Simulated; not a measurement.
# CaTiF6, r2SCAN: a self-consistent calculation at fixed positions

Program: an electronic-structure code (development build), plane waves with its own PAW datasets. The cell is a known structure type with other elements put in, at an estimated volume. It was generated, and needn't be a real material.

## Input

Lengths are in Å, energies in eV and positions fractional. Keys for the starting density, mixing and convergence are left out.

```yaml
crystal:
  lattice:
    - [3.479788, 2.009059, 2.182783]
    - [-3.479788, 2.009059, 2.182783]
    - [0.0, -4.018118, 2.182783]
  atoms:
    - { symbol: Ca, position: [0.5, 0.5, 0.5] }
    - { symbol: Ti, position: [0.0, 0.0, 0.0] }
    - { symbol: F, position: [0.276, 0.916, 0.276] }
    - { symbol: F, position: [0.276, 0.276, 0.916] }
    - { symbol: F, position: [0.916, 0.276, 0.276] }
    - { symbol: F, position: [0.724, 0.084, 0.724] }
    - { symbol: F, position: [0.084, 0.724, 0.724] }
    - { symbol: F, position: [0.724, 0.724, 0.084] }
kpoints:
  mp_grid: { grid: [4, 4, 4], shift: [0.0, 0.0, 0.0] }
magnetization:
  spin_polarized: true
  magnetic_field: -192.3
scf:
  occupations: { method: fermi_dirac }
hamiltonian:
  pseudopotentials: { kind: paw }
  xc: r2scan
basis:
  ecutwfc: 500
```

## Result

- Free energy: -9197.0083 eV per cell, -1149.6260 eV per atom (its zero depends on the PAW datasets)
- Energy extrapolated to zero smearing: -9197.0083 eV per cell
- Valence electrons: 64
- k-points at the start of the run: 13
- Spin: collinear, with every site's spin moment under 0.01 μB

Electrons near each atom are the smooth valence density's integral over a sphere (radii in Å: Ca 1.40, Ti 1.40, F 0.96). The spheres may overlap, only waves up to 11 Å⁻¹ are summed, and the values aren't ionic charges.

| Atom | Electrons |
|---|---|
| Ca 1 | 8.21 |
| Ti 2 | 14.05 |
| F 3 | 6.82 |
| F 4 | 6.82 |
| F 5 | 6.82 |
| F 6 | 6.82 |
| F 7 | 6.82 |
| F 8 | 6.82 |

Long-wave Fourier components of the smooth valence density, as the integral over the cell of the density times exp(-iG·r), in electrons:

| h k l | d, Å | Re | Im |
|---|---|---|---|
| 1 0 0 | 4.435 | 8.68 | 0.00 |
| 0 0 1 | 4.435 | 8.68 | 0.00 |
| 0 1 0 | 4.435 | 8.68 | 0.00 |
| 0 1 -1 | 3.480 | 10.8 | 0.00 |
| 1 0 -1 | 3.480 | 10.8 | 0.00 |
| 1 -1 0 | 3.480 | 10.8 | 0.00 |
| 1 0 1 | 2.877 | 9.71 | 0.00 |
| 0 1 1 | 2.877 | 9.71 | 0.00 |
| 1 1 0 | 2.877 | 9.71 | 0.00 |
| 1 1 -1 | 2.738 | 12.6 | 0.00 |
| 1 -1 1 | 2.738 | 12.6 | 0.00 |
| 1 -1 -1 | 2.738 | 12.6 | 0.00 |
| 2 0 0 | 2.217 | -2.94 | 0.00 |
| 0 0 2 | 2.217 | -2.94 | 0.00 |

This state isn't known to be the ground state.
